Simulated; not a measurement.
# SrB6, r2SCAN: a self-consistent calculation at fixed positions

Program: an electronic-structure code (development build), plane waves with its own PAW datasets. The cell is a known structure type with other elements put in, then strained and with its atoms displaced. It was generated, and needn't be a real material.

## Input

Lengths are in Å, energies in eV and positions fractional. Keys for the starting density, mixing and convergence are left out.

```yaml
crystal:
  lattice:
    - [4.161798, 0.032595, 0.047247]
    - [0.032595, 4.176986, 0.109547]
    - [0.047247, 0.109547, 4.315037]
  atoms:
    - { symbol: Sr, position: [0.994072, 0.011123, 0.004381] }
    - { symbol: B, position: [0.21302, 0.502469, 0.511344] }
    - { symbol: B, position: [0.486265, 0.20354, 0.502655] }
    - { symbol: B, position: [0.800231, 0.505755, 0.491283] }
    - { symbol: B, position: [0.489037, 0.791412, 0.488969] }
    - { symbol: B, position: [0.50408, 0.495177, 0.206523] }
    - { symbol: B, position: [0.514106, 0.515725, 0.783081] }
kpoints:
  mp_grid: { grid: [4, 4, 4], shift: [0.5, 0.5, 0.0] }
magnetization:
  spin_polarized: false
scf:
  occupations: { method: fermi_dirac, width: 0.0902 }
  lower_state_search: "off"
hamiltonian:
  pseudopotentials: { kind: paw }
  xc: r2scan
basis:
  ecutwfc: 500
```

## Result

- Free energy: -4497.7466 eV per cell, -642.5352 eV per atom (its zero depends on the PAW datasets)
- Energy extrapolated to zero smearing: -4497.7466 eV per cell
- Valence electrons: 28
- k-points at the start of the run: 32
- Spin: not polarised

Electrons near each atom are the smooth valence density's integral over a sphere (radii in Å: Sr 1.40, B 1.15). The spheres may overlap, only waves up to 11 Å⁻¹ are summed, and the values aren't ionic charges.

| Atom | Electrons |
|---|---|
| Sr 1 | 8.02 |
| B 2 | 3.67 |
| B 3 | 3.52 |
| B 4 | 3.51 |
| B 5 | 3.65 |
| B 6 | 3.44 |
| B 7 | 3.50 |

Long-wave Fourier components of the smooth valence density, as its integral over the cell times exp(-iG·r), in electrons:

| h k l | d, Å | Re | Im |
|---|---|---|---|
| 0 0 1 | 4.310 | -0.99 | -0.23 |
| 0 1 0 | 4.173 | -0.79 | -0.18 |
| 1 0 0 | 4.161 | -0.77 | 0.10 |
| 0 1 1 | 3.078 | 6.14 | -0.62 |
| 1 0 1 | 3.026 | 6.15 | 0.43 |
| 1 1 0 | 2.968 | 5.73 | -0.45 |
| 1 0 -1 | 2.962 | 5.81 | 0.56 |
| 1 -1 0 | 2.925 | 5.69 | 0.39 |
| 0 1 -1 | 2.924 | 5.83 | -0.20 |
| 1 1 1 | 2.506 | 5.36 | -0.23 |
| 1 -1 -1 | 2.444 | 5.12 | 0.41 |
| 1 -1 1 | 2.397 | 4.71 | 0.29 |
| 1 1 -1 | 2.387 | 4.87 | -0.06 |
| 0 0 2 | 2.155 | 4.22 | -0.19 |

This state isn't known to be the ground state.
